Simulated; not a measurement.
# La2O18N6Cd4K4, r2SCAN: a self-consistent calculation at fixed positions

Program: an electronic-structure code (development build), plane waves with its own PAW datasets. The cell is a stack of two films. It was generated, and needn't be a real material.

## Input

Lengths are in Å, energies in eV and positions fractional. Keys for the starting density, mixing and convergence are left out.

```yaml
crystal:
  lattice:
    - [6.445653, -0.041113, 0.066351]
    - [-2.796142, 5.634582, -0.016107]
    - [0.156504, 0.032631, 15.542244]
  atoms:
    - { symbol: La, position: [0.472847, 0.091913, 0.189059] }
    - { symbol: La, position: [0.72253, 0.327306, 0.422494] }
    - { symbol: O, position: [0.447239, 0.474741, 0.15103] }
    - { symbol: O, position: [0.721476, 0.718546, 0.394522] }
    - { symbol: O, position: [0.894441, 0.500929, 0.014134] }
    - { symbol: O, position: [0.160657, 0.771675, 0.259612] }
    - { symbol: O, position: [0.844098, 0.069232, 0.157255] }
    - { symbol: O, position: [0.091665, 0.309809, 0.3955] }
    - { symbol: O, position: [0.381079, 0.731486, 0.087954] }
    - { symbol: O, position: [0.646226, 0.011617, 0.322447] }
    - { symbol: O, position: [0.55267, 0.204725, 0.032967] }
    - { symbol: O, position: [0.809159, 0.41825, 0.270044] }
    - { symbol: O, position: [0.124874, 1.5e-05, 0.086195] }
    - { symbol: O, position: [0.378112, 0.242444, 0.325373] }
    - { symbol: "N", position: [0.390359, 0.554499, 0.094449] }
    - { symbol: "N", position: [0.650612, 0.801141, 0.331047] }
    - { symbol: "N", position: [0.979768, 0.57515, 0.230772] }
    - { symbol: "N", position: [0.246911, 0.854655, 0.463049] }
    - { symbol: "N", position: [0.915671, 0.977593, 0.095534] }
    - { symbol: "N", position: [0.170991, 0.244601, 0.329459] }
    - { symbol: Cd, position: [0.15074, 0.836908, 0.907851] }
    - { symbol: Cd, position: [0.531688, 0.188665, 0.681697] }
    - { symbol: Cd, position: [0.040041, 0.190787, 0.803654] }
    - { symbol: Cd, position: [0.681229, 0.841561, 0.569707] }
    - { symbol: O, position: [0.370864, 0.933033, 0.569382] }
    - { symbol: O, position: [0.33201, 0.148799, 0.7838] }
    - { symbol: O, position: [0.828496, 0.102091, 0.676192] }
    - { symbol: O, position: [0.871989, 0.908456, 0.907456] }
    - { symbol: K, position: [0.522505, 0.711675, 0.781683] }
    - { symbol: K, position: [0.18709, 0.346489, 0.5463] }
    - { symbol: K, position: [0.678043, 0.327243, 0.911124] }
    - { symbol: K, position: [0.002129, 0.681574, 0.694449] }
    - { symbol: O, position: [0.115728, 0.524652, 0.843887] }
    - { symbol: O, position: [0.614318, 0.533849, 0.622438] }
kpoints:
  mp_grid: { grid: [3, 3, 2], shift: [0.5, 0.0, 0.5] }
magnetization:
  spin_polarized: false
scf:
  occupations: { method: cold, width: 0.1549 }
  lower_state_search: "off"
hamiltonian:
  pseudopotentials: { kind: paw }
  xc: r2scan
basis:
  ecutwfc: 500
```

## Result

- Free energy: -64285.4270 eV per cell, -1890.7479 eV per atom (its zero depends on the PAW datasets)
- Energy extrapolated to zero smearing: -64285.4220 eV per cell
- Valence electrons: 276
- k-points at the start of the run: 9
- Spin: not polarised

Electrons near each atom are the smooth valence density's integral over a sphere (radii in Å: La 1.40, O 0.95, N 1.02, Cd 1.40, K 1.40). The spheres may overlap, only waves up to 11 Å⁻¹ are summed, and the values aren't ionic charges.

| Atom | Electrons |
|---|---|
| La 1 | 8.13 |
| La 2 | 8.10 |
| O 3 | 6.17 |
| O 4 | 5.86 |
| O 5 | 5.30 |
| O 6 | 5.81 |
| O 7 | 5.87 |
| O 8 | 5.94 |
| O 9 | 6.18 |
| O 10 | 5.85 |
| O 11 | 5.42 |
| O 12 | 6.02 |
| O 13 | 5.84 |
| O 14 | 5.85 |
| N 15 | 6.73 |
| N 16 | 5.51 |
| N 17 | 5.67 |
| N 18 | 4.28 |
| N 19 | 5.62 |
| N 20 | 5.58 |
| Cd 21 | 18.72 |
| Cd 22 | 18.97 |
| Cd 23 | 18.96 |
| Cd 24 | 18.87 |
| O 25 | 5.49 |
| O 26 | 5.67 |
| O 27 | 5.57 |
| O 28 | 5.51 |
| K 29 | 7.89 |
| K 30 | 7.88 |
| K 31 | 8.27 |
| K 32 | 7.88 |
| O 33 | 5.64 |
| O 34 | 5.67 |

Long-wave Fourier components of the smooth valence density, as its integral over the cell times exp(-iG·r), in electrons:

| h k l | d, Å | Re | Im |
|---|---|---|---|
| 0 0 1 | 15.540 | -1.12 | 23.3 |
| 0 0 2 | 7.770 | -21.7 | -1.11 |
| 1 0 0 | 5.755 | -4.23 | 7.10 |
| 0 1 0 | 5.617 | 28.4 | -11.8 |
| 1 0 1 | 5.432 | 28.6 | -14.8 |
| 1 -1 0 | 5.420 | -4.37 | -8.62 |
| 1 0 -1 | 5.361 | 23.4 | -30.2 |
| 0 1 1 | 5.290 | 5.38 | 16.2 |
| 0 1 -1 | 5.275 | -3.82 | -9.61 |
| 0 0 3 | 5.180 | 0.52 | 6.79 |
| 1 -1 1 | 5.141 | -6.72 | -16.0 |
| 1 -1 -1 | 5.095 | -9.33 | -25.3 |
| 1 0 2 | 4.670 | 14.2 | 44.9 |
| 1 0 -2 | 4.580 | -16.6 | -36.0 |

This state isn't known to be the ground state.
